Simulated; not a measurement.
# Hg6S4Cl4, r2SCAN: a self-consistent calculation at fixed positions

Program: an electronic-structure code (development build), plane waves with its own PAW datasets. The cell is a slab in vacuum. It was generated, and needn't be a real material.

## Input

Lengths are in Å, energies in eV and positions fractional. Keys for the starting density, mixing and convergence are left out.

```yaml
crystal:
  lattice:
    - [8.008662, 0.0, 0.0]
    - [-2.653159, 7.511348, 0.0]
    - [0.0, 0.0, 17.616501]
  atoms:
    - { symbol: Hg, position: [0.310935, 0.670913, 0.295211] }
    - { symbol: Hg, position: [0.897177, 0.08156, 0.249158] }
    - { symbol: Hg, position: [0.790986, 0.700337, 0.003634] }
    - { symbol: Hg, position: [0.451154, 0.008987, 0.163375] }
    - { symbol: Hg, position: [0.667174, 0.404904, 0.265855] }
    - { symbol: Hg, position: [0.278284, 0.592812, 0.075015] }
    - { symbol: S, position: [0.004851, 0.021266, 0.005233] }
    - { symbol: S, position: [0.71207, 0.211914, 0.163616] }
    - { symbol: S, position: [0.194226, 0.695655, 0.18715] }
    - { symbol: S, position: [0.007373, 0.957734, 0.366111] }
    - { symbol: Cl, position: [0.282739, 0.277961, 0.176975] }
    - { symbol: Cl, position: [0.47334, 0.007089, 0.35735] }
    - { symbol: Cl, position: [0.721022, 0.719379, 0.171675] }
    - { symbol: Cl, position: [0.947411, 0.442875, 0.358822] }
kpoints:
  mp_grid: { grid: [3, 3, 1], shift: [0.5, 0.5, 0.0] }
magnetization:
  spin_polarized: false
scf:
  occupations: { method: fermi_dirac, width: 0.0111 }
  lower_state_search: "off"
hamiltonian:
  pseudopotentials: { kind: paw }
  xc: r2scan
basis:
  ecutwfc: 500
```

## Result

- Free energy: -90919.7834 eV per cell, -6494.2702 eV per atom (its zero depends on the PAW datasets)
- Energy extrapolated to zero smearing: -90919.7752 eV per cell
- Valence electrons: 172
- k-points at the start of the run: 5
- Spin: not polarised

Electrons near each atom are the smooth valence density's integral over a sphere (radii in Å: Hg 1.40, S 1.32, Cl 1.28). The spheres may overlap, only waves up to 11 Å⁻¹ are summed, and the values aren't ionic charges.

| Atom | Electrons |
|---|---|
| Hg 1 | 18.56 |
| Hg 2 | 18.41 |
| Hg 3 | 18.38 |
| Hg 4 | 18.63 |
| Hg 5 | 18.36 |
| Hg 6 | 18.52 |
| S 7 | 4.92 |
| S 8 | 5.45 |
| S 9 | 5.50 |
| S 10 | 4.88 |
| Cl 11 | 6.12 |
| Cl 12 | 6.08 |
| Cl 13 | 6.11 |
| Cl 14 | 6.09 |

Long-wave Fourier components of the smooth valence density, as its integral over the cell times exp(-iG·r), in electrons:

| h k l | d, Å | Re | Im |
|---|---|---|---|
| 0 0 1 | 17.616 | 44.7 | -122 |
| 0 0 2 | 8.808 | -43.5 | -20.5 |
| 1 0 0 | 7.551 | -8.55 | 4.91 |
| 0 1 0 | 7.511 | -2.12 | 21.1 |
| 1 0 1 | 6.941 | -4.98 | 16.8 |
| 1 0 -1 | 6.941 | -1.90 | -12.5 |
| 0 1 1 | 6.910 | -5.61 | 18.6 |
| 0 1 -1 | 6.910 | -4.49 | 24.2 |
| 1 -1 0 | 6.521 | -14.2 | 10.3 |
| 1 -1 1 | 6.115 | 25.1 | 27.3 |
| 1 -1 -1 | 6.115 | 2.80 | -23.5 |
| 0 0 3 | 5.872 | 18.7 | 20.5 |
| 1 0 2 | 5.733 | 4.03 | 16.2 |
| 1 0 -2 | 5.733 | 26.8 | -19.1 |

This state isn't known to be the ground state.
